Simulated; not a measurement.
# Fe2O2, r2SCAN: a self-consistent calculation at fixed positions

Program: an electronic-structure code (development build), plane waves with its own PAW datasets. The cell is a known structure type with other elements put in, at an estimated volume. It was generated, and needn't be a real material.

## Input

Lengths are in Å, energies in eV and positions fractional. Keys for the starting density, mixing and convergence are left out.

```yaml
crystal:
  lattice:
    - [2.28176061, 2.28176061, 0.0]
    - [-2.28176061, 2.28176061, 0.0]
    - [0.0, 0.0, 4.56352123]
  atoms:
    - { symbol: Fe, position: [0.0, 0.0, 0.0], spin: 4.0 }
    - { symbol: Fe, position: [0.5, 0.5, 0.5], spin: 4.0 }
    - { symbol: O, position: [0.5, 0.0, 0.25] }
    - { symbol: O, position: [0.0, 0.5, 0.75] }
kpoints:
  mp_grid: { grid: [6, 6, 4], shift: [0.0, 0.0, 0.5] }
magnetization:
  spin_polarized: true
scf:
  occupations: { method: fermi_dirac }
hamiltonian:
  pseudopotentials: { kind: paw }
  xc: r2scan
basis:
  ecutwfc: 500
```

## Result

- Free energy: -10108.5291 eV per cell, -2527.1323 eV per atom (its zero depends on the PAW datasets)
- Energy extrapolated to zero smearing: -10108.4800 eV per cell
- Valence electrons: 44
- k-points at the start of the run: 20
- Spin: collinear
- Total spin moment of the cell: about 8.0 μB

Electrons near each atom are the smooth valence density's integral over a sphere (radii in Å: Fe 1.40, O 0.95). The spheres may overlap, only waves up to 11 Å⁻¹ are summed, and the values aren't ionic charges. The spin moments are the program's own, from other spheres that don't overlap.

| Atom | Electrons | Spin moment, μB |
|---|---|---|
| Fe 1 | 15.76 | 3.43 |
| Fe 2 | 15.76 | 3.43 |
| O 3 | 5.79 | 0.30 |
| O 4 | 5.79 | 0.30 |

Long-wave Fourier components of the smooth valence density, as its integral over the cell times exp(-iG·r), in electrons:

| h k l | d, Å | Re | Im |
|---|---|---|---|
| 0 1 1 | 2.635 | 20.9 | -8.18 |
| 0 1 -1 | 2.635 | 20.9 | 8.18 |
| 1 0 1 | 2.635 | 20.9 | 8.18 |
| 1 0 -1 | 2.635 | 20.9 | -8.18 |
| 0 0 2 | 2.282 | 11.7 | 0.00 |
| 1 1 0 | 2.282 | 11.7 | 0.00 |
| 1 -1 0 | 2.282 | 11.7 | 0.00 |
| 1 1 2 | 1.613 | 17.5 | 0.00 |
| 1 1 -2 | 1.613 | 17.5 | 0.00 |
| 1 -1 2 | 1.613 | 17.5 | 0.00 |
| 1 -1 -2 | 1.613 | 17.5 | 0.00 |
| 0 2 0 | 1.613 | 17.5 | 0.00 |
| 2 0 0 | 1.613 | 17.5 | 0.00 |
| 0 1 3 | 1.376 | 10.5 | 2.87 |

This state isn't known to be the ground state.
